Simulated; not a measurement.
# Sb2Te2I2Ba2P2Ag2, r2SCAN: a self-consistent calculation at fixed positions

Program: an electronic-structure code (development build), plane waves with its own PAW datasets. The cell is a stack of two films. It was generated, and needn't be a real material.

## Input

Lengths are in Å, energies in eV and positions fractional. Keys for the starting density, mixing and convergence are left out.

```yaml
crystal:
  lattice:
    - [4.357096, 0.045061, -0.047236]
    - [0.100524, 9.818528, -0.021438]
    - [-0.10345, -0.020968, 9.489742]
  atoms:
    - { symbol: Sb, position: [0.088855, 0.961409, 0.394345] }
    - { symbol: Sb, position: [0.5899, 0.213073, 0.144427] }
    - { symbol: Te, position: [0.022311, 0.991958, 0.070702] }
    - { symbol: Te, position: [0.57733, 0.160465, 0.407417] }
    - { symbol: I, position: [0.503516, 0.747238, 0.3014] }
    - { symbol: I, position: [0.958388, 0.386894, 0.195354] }
    - { symbol: Ba, position: [0.97371, 0.322965, 0.894074] }
    - { symbol: Ba, position: [0.995591, 0.797956, 0.869337] }
    - { symbol: P, position: [0.978895, 0.579243, 0.606128] }
    - { symbol: P, position: [0.385141, 0.054964, 0.749042] }
    - { symbol: Ag, position: [0.979529, 0.061331, 0.617332] }
    - { symbol: Ag, position: [0.517481, 0.544601, 0.742747] }
kpoints:
  mp_grid: { grid: [4, 2, 2], shift: [0.0, 0.5, 0.5] }
magnetization:
  spin_polarized: false
scf:
  occupations: { method: gaussian, width: 0.02 }
  lower_state_search: "off"
hamiltonian:
  pseudopotentials: { kind: paw }
  xc: r2scan
basis:
  ecutwfc: 500
```

## Result

- Free energy: -70696.0190 eV per cell, -5891.3349 eV per atom (its zero depends on the PAW datasets)
- Energy extrapolated to zero smearing: -70696.0190 eV per cell
- Valence electrons: 164
- k-points at the start of the run: 8
- Spin: not polarised

Electrons near each atom are the smooth valence density's integral over a sphere (radii in Å: Sb 1.40, Te 1.40, I 1.40, Ba 1.40, P 1.39, Ag 1.40). The spheres may overlap, only waves up to 11 Å⁻¹ are summed, and the values aren't ionic charges.

| Atom | Electrons |
|---|---|
| Sb 1 | 13.10 |
| Sb 2 | 13.42 |
| Te 3 | 14.25 |
| Te 4 | 14.25 |
| I 5 | 15.08 |
| I 6 | 15.36 |
| Ba 7 | 7.43 |
| Ba 8 | 7.46 |
| P 9 | 4.16 |
| P 10 | 4.56 |
| Ag 11 | 18.49 |
| Ag 12 | 18.08 |

Long-wave Fourier components of the smooth valence density, as its integral over the cell times exp(-iG·r), in electrons:

| h k l | d, Å | Re | Im |
|---|---|---|---|
| 0 1 0 | 9.817 | 25.9 | -17.3 |
| 0 0 1 | 9.488 | -6.28 | -15.0 |
| 0 1 -1 | 6.836 | -4.04 | 8.80 |
| 0 1 1 | 6.809 | -25.3 | -19.5 |
| 0 2 0 | 4.909 | 16.3 | -13.3 |
| 0 0 2 | 4.744 | -24.3 | -7.36 |
| 0 2 -1 | 4.367 | -29.4 | -5.03 |
| 1 0 0 | 4.356 | 12.8 | 10.7 |
| 0 2 1 | 4.352 | 9.49 | 52.0 |
| 0 1 -2 | 4.278 | 52.4 | -9.00 |
| 0 1 2 | 4.265 | 10.8 | -9.78 |
| 1 1 0 | 4.012 | 40.0 | -14.8 |
| 1 0 -1 | 3.991 | 4.35 | -2.32 |
| 1 -1 0 | 3.951 | 13.1 | -0.57 |

This state isn't known to be the ground state.
